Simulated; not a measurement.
# H4PtNa2, PBE: a self-consistent calculation at fixed positions

Program: an electronic-structure code (development build), plane waves with its own PAW datasets. The cell is strained, with displaced atoms. It was generated, and needn't be a real material.

## Input

Lengths are in Å, energies in eV and positions fractional. Keys for the starting density, mixing and convergence are left out.

```yaml
crystal:
  lattice:
    - [-2.637211, 2.679068, 3.408627]
    - [2.725004, -2.643364, 3.448996]
    - [2.587272, 2.593425, -3.380957]
  atoms:
    - { symbol: H, position: [0.176067, 0.177206, 0.402947] }
    - { symbol: H, position: [0.22735, 0.764031, 0.020513] }
    - { symbol: H, position: [0.74689, 0.810722, 0.560146] }
    - { symbol: H, position: [0.794038, 0.235193, 0.968492] }
    - { symbol: Pt, position: [0.940336, 0.942805, 0.956039] }
    - { symbol: Na, position: [0.69392, 0.259843, 0.432208] }
    - { symbol: Na, position: [0.172024, 0.638661, 0.402603] }
kpoints:
  mp_grid: { grid: [4, 4, 5], shift: [0.5, 0.0, 0.0] }
magnetization:
  spin_polarized: false
scf:
  occupations: { method: fermi_dirac }
  lower_state_search: "off"
hamiltonian:
  pseudopotentials: { kind: paw }
  xc: pbe
basis:
  ecutwfc: 420
```

## Result

- Free energy: -15561.0029 eV per cell, -2223.0004 eV per atom (its zero depends on the PAW datasets)
- Energy extrapolated to zero smearing: -15561.0029 eV per cell
- Valence electrons: 40
- k-points at the start of the run: 40
- Spin: not polarised

Electrons near each atom are the smooth valence density's integral over a sphere (radii in Å: H 0.66, Pt 1.40, Na 1.40). The spheres may overlap, only waves up to 11 Å⁻¹ are summed, and the values aren't ionic charges.

| Atom | Electrons |
|---|---|
| H 1 | 0.70 |
| H 2 | 0.64 |
| H 3 | 0.81 |
| H 4 | 0.68 |
| Pt 5 | 17.37 |
| Na 6 | 8.26 |
| Na 7 | 8.30 |

Long-wave Fourier components of the smooth valence density, as its integral over the cell times exp(-iG·r), in electrons:

| h k l | d, Å | Re | Im |
|---|---|---|---|
| 0 1 0 | 4.252 | 8.57 | 3.17 |
| 1 0 0 | 4.201 | 14.5 | 5.53 |
| 0 1 -1 | 4.157 | 17.8 | 0.30 |
| 1 0 -1 | 4.147 | 15.1 | 1.31 |
| 1 -1 0 | 3.777 | -0.68 | -0.79 |
| 0 0 1 | 3.706 | 0.03 | -3.67 |
| 1 1 -1 | 3.428 | 1.09 | 2.66 |
| 1 -1 -1 | 2.655 | 17.7 | -7.10 |
| 1 -1 1 | 2.636 | 16.7 | 9.58 |
| 0 2 -1 | 2.552 | 17.8 | 5.00 |
| 1 1 0 | 2.549 | 15.1 | 13.2 |
| 2 0 -1 | 2.525 | 19.8 | 8.54 |
| 1 1 -2 | 2.485 | 19.8 | -2.12 |
| 1 -2 0 | 2.269 | 14.7 | -4.10 |

This state isn't known to be the ground state.
